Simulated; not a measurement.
# ClLuO4As2, r2SCAN: a self-consistent calculation at fixed positions

Program: an electronic-structure code (development build), plane waves with its own PAW datasets. The cell is a known structure type with other elements put in, at an estimated volume, with no exact symmetry. It was generated, and needn't be a real material.

## Input

Lengths are in Å, energies in eV and positions fractional. Keys for the starting density, mixing and convergence are left out.

```yaml
crystal:
  lattice:
    - [3.7751337, -0.02605713, -0.0554127]
    - [-0.02605713, 3.7198507, -0.04334478]
    - [-0.12835625, -0.10040315, 8.53454177]
  atoms:
    - { symbol: Cl, position: [0.981754, 0.985502, 0.494827] }
    - { symbol: Lu, position: [0.993989, 0.002681, 0.99296] }
    - { symbol: O, position: [0.4972, 0.996691, 0.849648] }
    - { symbol: O, position: [0.005375, 0.520978, 0.849831] }
    - { symbol: O, position: [0.501303, 0.012681, 0.152674] }
    - { symbol: O, position: [0.994836, 0.500448, 0.149029] }
    - { symbol: As, position: [0.494431, 0.496336, 0.716474] }
    - { symbol: As, position: [0.507349, 0.490974, 0.279962] }
kpoints:
  mp_grid: { grid: [5, 5, 2], shift: [0.0, 0.5, 0.5] }
magnetization:
  spin_polarized: false
scf:
  occupations: { method: fermi_dirac }
  lower_state_search: "off"
hamiltonian:
  pseudopotentials: { kind: paw }
  xc: r2scan
basis:
  ecutwfc: 500
```

## Result

- Free energy: -27833.9631 eV per cell, -3479.2454 eV per atom (its zero depends on the PAW datasets)
- Energy extrapolated to zero smearing: -27833.9625 eV per cell
- Valence electrons: 86
- k-points at the start of the run: 25
- Spin: not polarised

Electrons near each atom are the smooth valence density's integral over a sphere (radii in Å: Cl 1.28, Lu 1.40, O 0.95, As 1.40). The spheres may overlap, only waves up to 11 Å⁻¹ are summed, and the values aren't ionic charges.

| Atom | Electrons |
|---|---|
| Cl 1 | 6.16 |
| Lu 2 | 23.14 |
| O 3 | 5.68 |
| O 4 | 5.69 |
| O 5 | 5.67 |
| O 6 | 5.66 |
| As 7 | 13.51 |
| As 8 | 13.59 |

Long-wave Fourier components of the smooth valence density, as its integral over the cell times exp(-iG·r), in electrons:

| h k l | d, Å | Re | Im |
|---|---|---|---|
| 0 0 1 | 8.530 | 25.1 | 0.71 |
| 0 0 2 | 4.265 | -3.10 | 1.64 |
| 1 0 0 | 3.774 | 1.72 | 1.32 |
| 0 1 0 | 3.719 | 1.71 | -0.41 |
| 1 0 -1 | 3.490 | 17.7 | -0.63 |
| 0 1 -1 | 3.439 | 19.8 | -1.03 |
| 1 0 1 | 3.413 | 19.9 | 0.97 |
| 0 1 1 | 3.380 | 17.3 | 0.39 |
| 1 0 -2 | 2.869 | 37.7 | -1.08 |
| 0 0 3 | 2.843 | 7.48 | 2.35 |
| 0 1 -2 | 2.837 | 37.9 | -1.56 |
| 1 0 2 | 2.785 | 36.9 | 2.86 |
| 0 1 2 | 2.771 | 35.5 | 2.71 |
| 1 -1 0 | 2.668 | 20.5 | -0.72 |

This state isn't known to be the ground state.
